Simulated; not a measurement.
# Sn6Co6Sb, a composed functional: a self-consistent calculation at fixed positions

Program: an electronic-structure code (development build), plane waves with its own PAW datasets. The cell is a known structure type with other elements put in, at an estimated volume. It was generated, and needn't be a real material.

## Input

Lengths are in Å, energies in eV and positions fractional. Keys for the starting density, mixing and convergence are left out.

```yaml
crystal:
  lattice:
    - [5.516775, 0.0, 0.0]
    - [-2.758387, 4.777669, 0.0]
    - [0.0, 0.0, 8.425568]
  atoms:
    - { symbol: Sn, position: [0.3333, 0.6667, 0.0] }
    - { symbol: Sn, position: [0.6666, 0.3333, 0.0] }
    - { symbol: Co, position: [0.0, 0.5, 0.24961] }
    - { symbol: Co, position: [0.5, 0.0, 0.24961] }
    - { symbol: Co, position: [0.5, 0.5, 0.24961] }
    - { symbol: Co, position: [0.5, 0.0, 0.75039] }
    - { symbol: Co, position: [0.0, 0.5, 0.75039] }
    - { symbol: Co, position: [0.5, 0.5, 0.75039] }
    - { symbol: Sn, position: [0.0, 0.0, 0.33851] }
    - { symbol: Sn, position: [0.0, 0.0, 0.66149] }
    - { symbol: Sb, position: [0.0, 0.0, 0.0] }
    - { symbol: Sn, position: [0.3333, 0.6667, 0.5] }
    - { symbol: Sn, position: [0.6666, 0.3333, 0.5] }
kpoints:
  mp_grid: { grid: [4, 4, 2], shift: [0.0, 0.0, 0.0] }
magnetization:
  spin_polarized: false
scf:
  occupations: { method: fermi_dirac }
  lower_state_search: "off"
hamiltonian:
  pseudopotentials: { kind: paw }
  xc: { exchange: r2scan, correlation: pbe }
basis:
  ecutwfc: 500
```

## Result

- Free energy: -73509.6204 eV per cell, -5654.5862 eV per atom (its zero depends on the PAW datasets)
- Energy extrapolated to zero smearing: -73509.4698 eV per cell
- Valence electrons: 201
- k-points at the start of the run: 14
- Spin: not polarised

Electrons near each atom are the smooth valence density's integral over a sphere (radii in Å: Sn 1.40, Co 1.39, Sb 1.40). The spheres may overlap, only waves up to 11 Å⁻¹ are summed, and the values aren't ionic charges.

| Atom | Electrons |
|---|---|
| Sn 1 | 12.47 |
| Sn 2 | 12.47 |
| Co 3 | 16.70 |
| Co 4 | 16.69 |
| Co 5 | 16.70 |
| Co 6 | 16.69 |
| Co 7 | 16.70 |
| Co 8 | 16.70 |
| Sn 9 | 12.30 |
| Sn 10 | 12.30 |
| Sb 11 | 12.94 |
| Sn 12 | 12.41 |
| Sn 13 | 12.41 |

Long-wave Fourier components of the smooth valence density, as its integral over the cell times exp(-iG·r), in electrons:

| h k l | d, Å | Re | Im |
|---|---|---|---|
| 0 0 1 | 8.426 | 0.42 | 0.00 |
| 0 1 0 | 4.778 | -18.2 | 0.00 |
| 1 0 0 | 4.778 | -18.2 | -0.01 |
| 1 -1 0 | 4.778 | -18.2 | -0.01 |
| 0 0 2 | 4.213 | -44.0 | 0.00 |
| 0 1 1 | 4.156 | 0.10 | 0.00 |
| 0 1 -1 | 4.156 | 0.10 | 0.00 |
| 1 0 1 | 4.156 | 0.10 | 0.00 |
| 1 0 -1 | 4.156 | 0.10 | 0.00 |
| 1 -1 1 | 4.156 | 0.10 | 0.00 |
| 1 -1 -1 | 4.156 | 0.10 | 0.00 |
| 0 1 2 | 3.160 | 10.7 | 0.00 |
| 0 1 -2 | 3.160 | 10.7 | 0.00 |
| 1 0 2 | 3.160 | 10.6 | -0.01 |

This state isn't known to be the ground state.
